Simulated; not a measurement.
# Zn6Hg2, a composed functional: a self-consistent calculation at fixed positions

Program: an electronic-structure code (development build), plane waves with its own PAW datasets. The cell is a known structure type with other elements put in, then strained and with its atoms displaced. It was generated, and needn't be a real material.

## Input

Lengths are in Å, energies in eV and positions fractional. Keys for the starting density, mixing and convergence are left out.

```yaml
crystal:
  lattice:
    - [2.193466, 4.089013, -0.008545]
    - [-2.440162, 4.231443, -0.029604]
    - [0.037372, -0.039087, 8.362681]
  atoms:
    - { symbol: Zn, position: [0.321594, 0.343613, 0.553457] }
    - { symbol: Zn, position: [0.666872, 0.661072, 0.054201] }
    - { symbol: Zn, position: [0.338817, 0.328895, 0.945517] }
    - { symbol: Zn, position: [0.669, 0.673216, 0.443147] }
    - { symbol: Hg, position: [0.329041, 0.336521, 0.253488] }
    - { symbol: Hg, position: [0.660152, 0.675412, 0.755087] }
    - { symbol: Zn, position: [0.005758, 0.995425, 0.248363] }
    - { symbol: Zn, position: [0.005684, 0.999628, 0.757088] }
kpoints:
  mp_grid: { grid: [5, 4, 2], shift: [0.5, 0.0, 0.0] }
magnetization:
  spin_polarized: false
scf:
  occupations: { method: cold, width: 0.017 }
  lower_state_search: "off"
hamiltonian:
  pseudopotentials: { kind: paw }
  xc: { exchange: { pbe: 0.81, b88: 0.19 }, correlation: pbe }
basis:
  ecutwfc: 420
```

## Result

- Free energy: -47565.5456 eV per cell, -5945.6932 eV per atom (its zero depends on the PAW datasets)
- Energy extrapolated to zero smearing: -47565.5456 eV per cell
- Valence electrons: 112
- k-points at the start of the run: 22
- Spin: not polarised

Electrons near each atom are the smooth valence density's integral over a sphere (radii in Å: Zn 1.40, Hg 1.40). The spheres may overlap, only waves up to 11 Å⁻¹ are summed, and the values aren't ionic charges.

| Atom | Electrons |
|---|---|
| Zn 1 | 11.08 |
| Zn 2 | 11.09 |
| Zn 3 | 11.06 |
| Zn 4 | 11.05 |
| Hg 5 | 18.75 |
| Hg 6 | 18.75 |
| Zn 7 | 11.07 |
| Zn 8 | 11.08 |

Long-wave Fourier components of the smooth valence density, as its integral over the cell times exp(-iG·r), in electrons:

| h k l | d, Å | Re | Im |
|---|---|---|---|
| 0 0 1 | 8.362 | 0.85 | -0.22 |
| 0 0 2 | 4.181 | -20.1 | 2.68 |
| 1 1 0 | 4.154 | -15.9 | -0.23 |
| 0 1 0 | 4.150 | -15.2 | 1.08 |
| 1 0 0 | 3.943 | -14.7 | -1.29 |
| 0 1 -1 | 3.736 | 14.9 | -0.92 |
| 1 1 -1 | 3.734 | -13.2 | -1.13 |
| 1 1 1 | 3.708 | 15.6 | -1.04 |
| 0 1 1 | 3.700 | -13.7 | 0.92 |
| 1 0 1 | 3.571 | -14.2 | 0.40 |
| 1 0 -1 | 3.562 | 13.1 | 1.78 |
| 0 1 -2 | 2.964 | -17.5 | -1.29 |
| 1 1 -2 | 2.960 | -17.2 | 1.14 |
| 1 1 2 | 2.934 | -17.1 | -0.07 |

This state isn't known to be the ground state.
